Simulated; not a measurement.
# Nb2Ir6, r2SCAN: a self-consistent calculation at fixed positions

Program: an electronic-structure code (development build), plane waves with its own PAW datasets. The cell is a known structure type with other elements put in, at an estimated volume. It was generated, and needn't be a real material.

## Input

Lengths are in Å, energies in eV and positions fractional. Keys for the starting density, mixing and convergence are left out.

```yaml
crystal:
  lattice:
    - [5.375544, 0.0, 0.0]
    - [0.0, 4.470854, 0.0]
    - [0.0, 0.0, 4.775924]
  atoms:
    - { symbol: Nb, position: [0.0, 0.0, 0.667] }
    - { symbol: Nb, position: [0.5, 0.5, 0.333] }
    - { symbol: Ir, position: [0.0, 0.5, 0.333] }
    - { symbol: Ir, position: [0.5, 0.0, 0.667] }
    - { symbol: Ir, position: [0.25, 0.0, 0.167] }
    - { symbol: Ir, position: [0.75, 0.0, 0.167] }
    - { symbol: Ir, position: [0.75, 0.5, 0.833] }
    - { symbol: Ir, position: [0.25, 0.5, 0.833] }
kpoints:
  mp_grid: { grid: [4, 4, 4], shift: [0.5, 0.5, 0.5] }
magnetization:
  spin_polarized: false
scf:
  occupations: { method: fermi_dirac, width: 0.1271 }
  lower_state_search: "off"
hamiltonian:
  pseudopotentials: { kind: paw }
  xc: r2scan
basis:
  ecutwfc: 500
```

## Result

- Free energy: -80824.0506 eV per cell, -10103.0063 eV per atom (its zero depends on the PAW datasets)
- Energy extrapolated to zero smearing: -80823.9219 eV per cell
- Valence electrons: 128
- k-points at the start of the run: 8
- Spin: not polarised

Electrons near each atom are the smooth valence density's integral over a sphere (radii in Å: Nb 1.40, Ir 1.40). The spheres may overlap, only waves up to 11 Å⁻¹ are summed, and the values aren't ionic charges.

| Atom | Electrons |
|---|---|
| Nb 1 | 11.70 |
| Nb 2 | 11.70 |
| Ir 3 | 16.30 |
| Ir 4 | 16.30 |
| Ir 5 | 16.33 |
| Ir 6 | 16.33 |
| Ir 7 | 16.33 |
| Ir 8 | 16.33 |

Long-wave Fourier components of the smooth valence density, as the integral over the cell of the density times exp(-iG·r), in electrons:

| h k l | d, Å | Re | Im |
|---|---|---|---|
| 0 0 1 | 4.776 | 3.77 | 0.00 |
| 1 0 1 | 3.570 | 0.00 | -5.99 |
| 1 0 -1 | 3.570 | 0.00 | 5.99 |
| 1 1 0 | 3.437 | -6.85 | 0.00 |
| 1 -1 0 | 3.437 | -6.85 | 0.00 |
| 0 1 1 | 3.264 | 0.00 | -5.87 |
| 0 1 -1 | 3.264 | 0.00 | 5.87 |
| 1 1 1 | 2.790 | 3.05 | 0.00 |
| 1 1 -1 | 2.790 | 3.05 | 0.00 |
| 1 -1 1 | 2.790 | 3.05 | 0.00 |
| 1 -1 -1 | 2.790 | 3.05 | 0.00 |
| 2 0 0 | 2.688 | -5.82 | 0.00 |
| 0 0 2 | 2.388 | -27.9 | 0.00 |
| 2 0 1 | 2.342 | -26.8 | 0.00 |

This state isn't known to be the ground state.
